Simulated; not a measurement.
# V2F6K2, PBE +U: a self-consistent calculation at fixed positions

Program: an electronic-structure code (development build), plane waves with its own PAW datasets. The cell matches entry 4344527 of the Crystallography Open Database, at 1.035 times its volume per atom.

## Input

Lengths are in Å, energies in eV and positions fractional. Keys for the starting density, mixing and convergence are left out.

```yaml
crystal:
  lattice:
    - [4.17852143, 4.17852143, 0.0]
    - [0.0, 4.17852143, 4.17852143]
    - [4.17852143, 0.0, 4.17852143]
  atoms:
    - { symbol: V, position: [0.25, 0.25, 0.25] }
    - { symbol: V, position: [0.75, 0.75, 0.75] }
    - { symbol: F, position: [0.0, 0.5, 0.5] }
    - { symbol: F, position: [0.5, 0.0, 0.0] }
    - { symbol: F, position: [0.0, 0.5, 0.0] }
    - { symbol: F, position: [0.5, 0.0, 0.5] }
    - { symbol: F, position: [0.0, 0.0, 0.5] }
    - { symbol: F, position: [0.5, 0.5, 0.0] }
    - { symbol: K, position: [0.0, 0.0, 0.0] }
    - { symbol: K, position: [0.5, 0.5, 0.5] }
kpoints:
  mp_grid: { grid: [4, 4, 4], shift: [0.0, 0.0, 0.0] }
magnetization:
  spin_polarized: true
scf:
  occupations: { method: fermi_dirac }
hamiltonian:
  pseudopotentials: { kind: paw }
  xc: pbe
  hubbard:
    projectors: all-electron-ortho-atomic
    sites: [{ species: V, l: d, u_eff: 5.47 }]
basis:
  ecutwfc: 420
```

## Result

- Free energy: -13757.6143 eV per cell, -1375.7614 eV per atom (its zero depends on the PAW datasets)
- Energy extrapolated to zero smearing: -13757.6143 eV per cell
- Valence electrons: 86
- k-points at the start of the run: 36 (the crystal's symmetry wasn't imposed)
- Spin: collinear
- Total spin moment of the cell: about 0.0 μB

Electrons near each atom are the smooth valence density's integral over a sphere (radii in Å: V 1.40, F 0.96, K 1.40). The spheres may overlap, only waves up to 11 Å⁻¹ are summed, and the values aren't ionic charges. The spin moments are the program's own, from other spheres that don't overlap.

| Atom | Electrons | Spin moment, μB |
|---|---|---|
| V 1 | 12.20 | -2.28 |
| V 2 | 12.20 | 2.28 |
| F 3 | 6.74 | 0.00 |
| F 4 | 6.74 | 0.00 |
| F 5 | 6.74 | 0.00 |
| F 6 | 6.74 | 0.00 |
| F 7 | 6.74 | 0.00 |
| F 8 | 6.74 | 0.00 |
| K 9 | 7.82 | 0.00 |
| K 10 | 7.82 | 0.00 |

Long-wave Fourier components of the smooth valence density, as its integral over the cell times exp(-iG·r), in electrons:

| h k l | d, Å | Re | Im |
|---|---|---|---|
| 1 1 0 | 4.178 | -19.7 | 0.00 |
| 0 1 1 | 4.178 | -19.7 | 0.00 |
| 1 0 1 | 4.178 | -19.7 | 0.00 |
| 1 2 1 | 2.955 | 15.5 | 0.00 |
| 1 -1 0 | 2.955 | 15.5 | 0.00 |
| 2 1 1 | 2.955 | 15.5 | 0.00 |
| 0 1 -1 | 2.955 | 15.5 | 0.00 |
| 1 0 -1 | 2.955 | 15.5 | 0.00 |
| 1 1 2 | 2.955 | 15.5 | 0.00 |
| 0 2 0 | 2.413 | 22.5 | 0.00 |
| 2 0 0 | 2.413 | 22.5 | 0.00 |
| 2 2 2 | 2.413 | 22.5 | 0.00 |
| 0 0 2 | 2.413 | 22.5 | 0.00 |
| 2 2 0 | 2.089 | 43.8 | 0.00 |

This state isn't known to be the ground state.
